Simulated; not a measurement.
# Sr2TiO2Cl2, a composed functional: a self-consistent calculation at fixed positions

Program: an electronic-structure code (development build), plane waves with its own PAW datasets. The cell is a known structure type with other elements put in, at an estimated volume. It was generated, and needn't be a real material.

## Input

Lengths are in Å, energies in eV and positions fractional. Keys for the starting density, mixing and convergence are left out.

```yaml
crystal:
  lattice:
    - [0.0, 4.05336514, 0.0]
    - [4.05336514, 0.0, 0.0]
    - [2.02668308, 2.02668308, -7.96295195]
  atoms:
    - { symbol: Sr, position: [0.3922, 0.3922, 0.2156] }
    - { symbol: Sr, position: [0.6078, 0.6078, 0.7844] }
    - { symbol: Ti, position: [0.0, 0.0, 0.0] }
    - { symbol: O, position: [0.5, 0.0, 0.0] }
    - { symbol: O, position: [0.0, 0.5, 0.0] }
    - { symbol: Cl, position: [0.1832, 0.1832, 0.6336] }
    - { symbol: Cl, position: [0.8168, 0.8168, 0.3664] }
kpoints:
  mp_grid: { grid: [5, 5, 3], shift: [0.0, 0.0, 0.5] }
magnetization:
  spin_polarized: false
scf:
  occupations: { method: gaussian, width: 0.1452 }
  lower_state_search: "off"
hamiltonian:
  pseudopotentials: { kind: paw }
  xc: { exchange: { rpbe: 0.58, pbe: 0.42 }, correlation: vwn5 }
basis:
  ecutwfc: 420
```

## Result

- Free energy: -13073.4225 eV per cell, -1867.6318 eV per atom (its zero depends on the PAW datasets)
- Energy extrapolated to zero smearing: -13073.3996 eV per cell
- Valence electrons: 58
- k-points at the start of the run: 24
- Spin: not polarised

Electrons near each atom are the smooth valence density's integral over a sphere (radii in Å: Sr 1.40, Ti 1.40, O 0.95, Cl 1.28). The spheres may overlap, only waves up to 11 Å⁻¹ are summed, and the values aren't ionic charges.

| Atom | Electrons |
|---|---|
| Sr 1 | 8.08 |
| Sr 2 | 8.08 |
| Ti 3 | 11.44 |
| O 4 | 5.76 |
| O 5 | 5.76 |
| Cl 6 | 6.30 |
| Cl 7 | 6.30 |

Long-wave Fourier components of the smooth valence density, as its integral over the cell times exp(-iG·r), in electrons:

| h k l | d, Å | Re | Im |
|---|---|---|---|
| 0 0 1 | 7.963 | 17.9 | 0.00 |
| 0 0 2 | 3.982 | 7.21 | 0.00 |
| 0 1 0 | 3.928 | 3.21 | 0.00 |
| 1 0 0 | 3.928 | 3.21 | 0.00 |
| 0 1 1 | 3.928 | 3.21 | 0.00 |
| 1 0 1 | 3.928 | 3.21 | 0.00 |
| 0 1 2 | 3.222 | 4.74 | 0.00 |
| 0 1 -1 | 3.222 | 4.74 | 0.00 |
| 1 0 2 | 3.222 | 4.74 | 0.00 |
| 1 0 -1 | 3.222 | 4.74 | 0.00 |
| 1 1 1 | 2.866 | 13.7 | 0.00 |
| 1 -1 0 | 2.866 | 13.7 | 0.00 |
| 1 1 0 | 2.697 | -4.03 | 0.00 |
| 1 1 2 | 2.697 | -4.03 | 0.00 |

This state isn't known to be the ground state.
